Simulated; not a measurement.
# MnFeF6, PBE: a self-consistent calculation at fixed positions

Program: an electronic-structure code (development build), plane waves with its own PAW datasets. The cell is a known structure type with other elements put in, at an estimated volume. It was generated, and needn't be a real material.

## Input

Lengths are in Å, energies in eV and positions fractional. Keys for the starting density, mixing and convergence are left out.

```yaml
crystal:
  lattice:
    - [0.0, 5.40417336, 0.0]
    - [5.40417336, 0.0, 0.0]
    - [2.70208717, 2.70208717, -4.12272861]
  atoms:
    - { symbol: Mn, position: [0.0, 0.0, 0.0], spin: 4.5, spin_axis: [0.36538, 0.74545, -0.55749] }
    - { symbol: Fe, position: [0.5, 0.5, 0.0], spin: 4, spin_axis: [-0.54803, 0.02203, 0.83617] }
    - { symbol: F, position: [0.244, 0.244, 0.0] }
    - { symbol: F, position: [0.244, 0.756, 0.0] }
    - { symbol: F, position: [0.756, 0.756, 0.0] }
    - { symbol: F, position: [0.756, 0.244, 0.0] }
    - { symbol: F, position: [0.216, 0.216, 0.568] }
    - { symbol: F, position: [0.784, 0.784, 0.432] }
kpoints:
  mp_grid: { grid: [4, 4, 5], shift: [0.5, 0.5, 0.0] }
magnetization:
  noncollinear: true
  spin_orbit: false
scf:
  occupations: { method: gaussian, width: 0.0108 }
hamiltonian:
  pseudopotentials: { kind: paw }
  xc: pbe
basis:
  ecutwfc: 420
```

## Result

- Free energy: -13230.6672 eV per cell, -1653.8334 eV per atom (its zero depends on the PAW datasets)
- Energy extrapolated to zero smearing: -13230.6670 eV per cell
- Valence electrons: 73
- k-points at the start of the run: 26
- Spin: spinor wavefunctions
- Total spin moment of the cell: about (-0.5, -0.3, 0.8) μB

Electrons near each atom are the smooth valence density's integral over a sphere (radii in Å: Mn 1.40, Fe 1.40, F 0.96). The spheres may overlap, only waves up to 11 Å⁻¹ are summed, and the values aren't ionic charges. The spin moments are the program's own, under a smooth weight round each atom that overlaps its neighbours', so an atom can show some of a neighbour's spin and they needn't add up to the total.

| Atom | Electrons | Spin moment (x, y, z), μB |
|---|---|---|
| Mn 1 | 16.14 | 1.52, 0.86, -2.32 |
| Fe 2 | 15.34 | -1.97, -1.11, 3.00 |
| F 3 | 6.74 | -0.01, -0.01, 0.01 |
| F 4 | 6.74 | -0.01, -0.01, 0.01 |
| F 5 | 6.74 | -0.01, -0.01, 0.01 |
| F 6 | 6.74 | -0.01, -0.01, 0.01 |
| F 7 | 6.72 | 0.13, 0.07, -0.19 |
| F 8 | 6.72 | 0.13, 0.07, -0.19 |

Long-wave Fourier components of the smooth valence density, as its integral over the cell times exp(-iG·r), in electrons:

| h k l | d, Å | Re | Im |
|---|---|---|---|
| 0 1 1 | 4.520 | 2.64 | 0.00 |
| 1 0 1 | 4.520 | 2.64 | 0.00 |
| 0 1 0 | 4.520 | 2.64 | 0.00 |
| 1 0 0 | 4.520 | 2.64 | 0.00 |
| 0 0 1 | 4.123 | 37.8 | 0.00 |
| 1 -1 0 | 3.821 | 35.8 | 0.00 |
| 1 1 1 | 3.821 | 35.8 | 0.00 |
| 1 1 2 | 2.803 | 10.9 | 0.00 |
| 1 -1 1 | 2.803 | 10.9 | 0.00 |
| 1 -1 -1 | 2.803 | 10.9 | 0.00 |
| 1 1 0 | 2.803 | 10.9 | 0.00 |
| 0 2 1 | 2.702 | 9.75 | 0.00 |
| 2 0 1 | 2.702 | 9.75 | 0.00 |
| 0 1 2 | 2.450 | -6.10 | 0.00 |

This state isn't known to be the ground state.
